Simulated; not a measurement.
# Se4Y4F4, r2SCAN: a self-consistent calculation at fixed positions

Program: an electronic-structure code (development build), plane waves with its own PAW datasets. The cell is strained, with displaced atoms. It was generated, and needn't be a real material.

## Input

Lengths are in Å, energies in eV and positions fractional. Keys for the starting density, mixing and convergence are left out.

```yaml
crystal:
  lattice:
    - [9.534723, -0.059819, 0.053294]
    - [-0.038105, 6.014567, 0.037008]
    - [0.021937, 0.023914, 3.966732]
  atoms:
    - { symbol: Se, position: [0.407495, 0.22563, 0.262559] }
    - { symbol: Se, position: [0.567663, 0.768444, 0.739005] }
    - { symbol: Se, position: [0.912782, 0.272149, 0.247634] }
    - { symbol: Se, position: [0.074931, 0.72551, 0.765284] }
    - { symbol: "Y", position: [0.173371, 0.030256, 0.28405] }
    - { symbol: "Y", position: [0.837267, 0.993912, 0.752603] }
    - { symbol: "Y", position: [0.671262, 0.487032, 0.234579] }
    - { symbol: "Y", position: [0.335928, 0.545369, 0.760845] }
    - { symbol: F, position: [0.47857, 0.095723, 0.750008] }
    - { symbol: F, position: [0.516628, 0.918969, 0.232454] }
    - { symbol: F, position: [0.967865, 0.403291, 0.766563] }
    - { symbol: F, position: [0.031507, 0.599934, 0.249113] }
kpoints:
  mp_grid: { grid: [2, 3, 5], shift: [0.5, 0.0, 0.0] }
magnetization:
  spin_polarized: false
scf:
  occupations: { method: fermi_dirac }
  lower_state_search: "off"
hamiltonian:
  pseudopotentials: { kind: paw }
  xc: r2scan
basis:
  ecutwfc: 500
```

## Result

- Free energy: -40590.8490 eV per cell, -3382.5707 eV per atom (its zero depends on the PAW datasets)
- Energy extrapolated to zero smearing: -40590.8100 eV per cell
- Valence electrons: 136
- k-points at the start of the run: 15
- Spin: not polarised

Electrons near each atom are the smooth valence density's integral over a sphere (radii in Å: Se 1.40, Y 1.40, F 0.96). The spheres may overlap, only waves up to 11 Å⁻¹ are summed, and the values aren't ionic charges.

| Atom | Electrons |
|---|---|
| Se 1 | 15.33 |
| Se 2 | 15.34 |
| Se 3 | 15.40 |
| Se 4 | 15.31 |
| Y 5 | 8.95 |
| Y 6 | 8.94 |
| Y 7 | 8.89 |
| Y 8 | 8.96 |
| F 9 | 6.76 |
| F 10 | 6.77 |
| F 11 | 6.78 |
| F 12 | 6.77 |

Long-wave Fourier components of the smooth valence density, as its integral over the cell times exp(-iG·r), in electrons:

| h k l | d, Å | Re | Im |
|---|---|---|---|
| 1 0 0 | 9.534 | -0.28 | -1.38 |
| 0 1 0 | 6.014 | 0.32 | 0.00 |
| 1 -1 0 | 5.116 | -13.8 | 0.18 |
| 1 1 0 | 5.058 | -10.4 | -2.63 |
| 2 0 0 | 4.767 | 36.9 | 4.68 |
| 0 0 1 | 3.966 | 0.61 | 0.12 |
| 2 -1 0 | 3.759 | -42.2 | -3.42 |
| 2 1 0 | 3.713 | 43.0 | 5.98 |
| 1 0 1 | 3.677 | 0.96 | 0.92 |
| 1 0 -1 | 3.647 | 2.31 | 1.83 |
| 0 1 1 | 3.330 | -39.4 | 0.83 |
| 0 1 -1 | 3.292 | 34.3 | 1.81 |
| 3 0 0 | 3.178 | -1.71 | -0.07 |
| 1 1 1 | 3.146 | -17.1 | 4.34 |

This state isn't known to be the ground state.
